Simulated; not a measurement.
# K4Zr2, a composed functional: a self-consistent calculation at fixed positions

Program: an electronic-structure code (development build), plane waves with its own PAW datasets. The cell matches entry 2310733 of the Crystallography Open Database, at 1.050 times its volume per atom.

## Input

Lengths are in Å, energies in eV and positions fractional. Keys for the starting density, mixing and convergence are left out.

```yaml
crystal:
  lattice:
    - [3.353993, 5.803425, 0.0]
    - [3.353993, -5.803425, 0.0]
    - [0.0, 0.0, -7.073877]
  atoms:
    - { symbol: K, position: [0.6667, 0.3333, 0.75] }
    - { symbol: K, position: [0.3333, 0.6667, 0.25] }
    - { symbol: Zr, position: [0.3333, 0.6667, 0.75] }
    - { symbol: Zr, position: [0.6667, 0.3333, 0.25] }
    - { symbol: K, position: [0.0, 0.0, 0.0] }
    - { symbol: K, position: [0.0, 0.0, 0.5] }
kpoints:
  mp_grid: { grid: [3, 3, 3], shift: [0.5, 0.5, 0.0] }
magnetization:
  spin_polarized: false
scf:
  occupations: { method: cold, width: 0.0154 }
  lower_state_search: "off"
hamiltonian:
  pseudopotentials: { kind: paw }
  xc:
    exchange: { pbe: { weight: 1.0, kappa: 1.272, mu: 0.2443 } }
    correlation: lda
basis:
  ecutwfc: 420
```

## Result

- Free energy: -14765.3015 eV per cell, -2460.8836 eV per atom (its zero depends on the PAW datasets)
- Energy extrapolated to zero smearing: -14765.3015 eV per cell
- Valence electrons: 60
- k-points at the start of the run: 8
- Spin: not polarised

Electrons near each atom are the smooth valence density's integral over a sphere (radii in Å: K 1.40, Zr 1.40). The spheres may overlap, only waves up to 11 Å⁻¹ are summed, and the values aren't ionic charges.

| Atom | Electrons |
|---|---|
| K 1 | 7.88 |
| K 2 | 7.88 |
| Zr 3 | 9.82 |
| Zr 4 | 9.82 |
| K 5 | 7.84 |
| K 6 | 7.84 |

Long-wave Fourier components of the smooth valence density, as its integral over the cell times exp(-iG·r), in electrons:

| h k l | d, Å | Re | Im |
|---|---|---|---|
| 0 1 0 | 5.808 | -2.38 | 0.00 |
| 1 0 0 | 5.808 | -2.38 | 0.00 |
| 1 -1 0 | 5.803 | -2.41 | 0.00 |
| 0 1 1 | 4.489 | -3.03 | 0.00 |
| 0 1 -1 | 4.489 | 3.03 | 0.00 |
| 1 0 1 | 4.489 | 3.03 | 0.00 |
| 1 0 -1 | 4.489 | -3.03 | 0.00 |
| 1 -1 1 | 4.487 | -3.03 | 0.00 |
| 1 -1 -1 | 4.487 | 3.03 | 0.00 |
| 0 0 2 | 3.537 | -13.5 | 0.00 |
| 1 1 0 | 3.354 | 35.1 | 0.00 |
| 1 -2 0 | 3.352 | 35.1 | 0.00 |
| 2 -1 0 | 3.352 | 35.1 | 0.00 |
| 0 1 2 | 3.021 | 21.2 | 0.00 |

This state isn't known to be the ground state.
